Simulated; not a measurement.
# BrSmBi2O4, PBE: a self-consistent calculation at fixed positions

Program: an electronic-structure code (development build), plane waves with its own PAW datasets. The cell is strained, with displaced atoms. It was generated, and needn't be a real material.

## Input

Lengths are in Å, energies in eV and positions fractional. Keys for the starting density, mixing and convergence are left out.

```yaml
crystal:
  lattice:
    - [3.7976, 0.016902, 0.01525]
    - [0.016902, 3.821224, -0.00651]
    - [0.035875, -0.015314, 8.940907]
  atoms:
    - { symbol: Br, position: [0.996804, 0.992466, 0.500547] }
    - { symbol: Sm, position: [0.0209, 0.011116, 0.000951] }
    - { symbol: Bi, position: [0.493775, 0.490063, 0.730189] }
    - { symbol: Bi, position: [0.536257, 0.572303, 0.261654] }
    - { symbol: O, position: [0.468395, 0.026748, 0.834463] }
    - { symbol: O, position: [0.989969, 0.485113, 0.834356] }
    - { symbol: O, position: [0.501533, 0.026971, 0.145593] }
    - { symbol: O, position: [0.006816, 0.50283, 0.137388] }
kpoints:
  mp_grid: { grid: [5, 5, 2], shift: [0.5, 0.0, 0.0] }
magnetization:
  spin_polarized: true
scf:
  occupations: { method: gaussian, width: 0.2844 }
hamiltonian:
  pseudopotentials: { kind: paw }
  xc: pbe
total_charge: -1
basis:
  ecutwfc: 420
```

## Result

- Free energy: -38080.8233 eV per cell, -4760.1029 eV per atom (its zero depends on the PAW datasets)
- Energy extrapolated to zero smearing: -38080.7076 eV per cell
- Valence electrons: 78
- k-points at the start of the run: 26
- Spin: collinear
- Total spin moment of the cell: about 5.5 μB

Electrons near each atom are the smooth valence density's integral over a sphere (radii in Å: Br 1.40, Sm 1.40, Bi 1.40, O 0.95). The spheres may overlap, only waves up to 11 Å⁻¹ are summed, and the values aren't ionic charges. The spin moments are the program's own, from other spheres that don't overlap.

| Atom | Electrons | Spin moment, μB |
|---|---|---|
| Br 1 | 6.17 | 0.00 |
| Sm 2 | 14.15 | 5.16 |
| Bi 3 | 13.16 | 0.00 |
| Bi 4 | 13.04 | 0.00 |
| O 5 | 5.83 | -0.01 |
| O 6 | 5.81 | -0.01 |
| O 7 | 5.82 | -0.01 |
| O 8 | 5.79 | -0.01 |

Long-wave Fourier components of the smooth valence density, as its integral over the cell times exp(-iG·r), in electrons:

| h k l | d, Å | Re | Im |
|---|---|---|---|
| 0 0 1 | 8.941 | 18.9 | 0.91 |
| 0 0 2 | 4.470 | -11.9 | -2.37 |
| 0 1 0 | 3.821 | -3.76 | 1.01 |
| 1 0 0 | 3.797 | -4.32 | -0.37 |
| 0 1 -1 | 3.518 | 2.99 | -1.18 |
| 0 1 1 | 3.509 | 13.0 | -3.25 |
| 1 0 1 | 3.505 | 11.3 | -1.91 |
| 1 0 -1 | 3.485 | 5.64 | -1.95 |
| 0 0 3 | 2.980 | -6.53 | -3.73 |
| 0 1 -2 | 2.910 | 25.2 | -3.46 |
| 1 0 2 | 2.906 | 26.3 | -1.44 |
| 0 1 2 | 2.900 | 24.6 | -1.62 |
| 1 0 -2 | 2.883 | 26.0 | -2.79 |
| 1 1 0 | 2.706 | 5.77 | -4.93 |

This state isn't known to be the ground state. An open f shell has many self-consistent states, and a run often ends in a higher one.
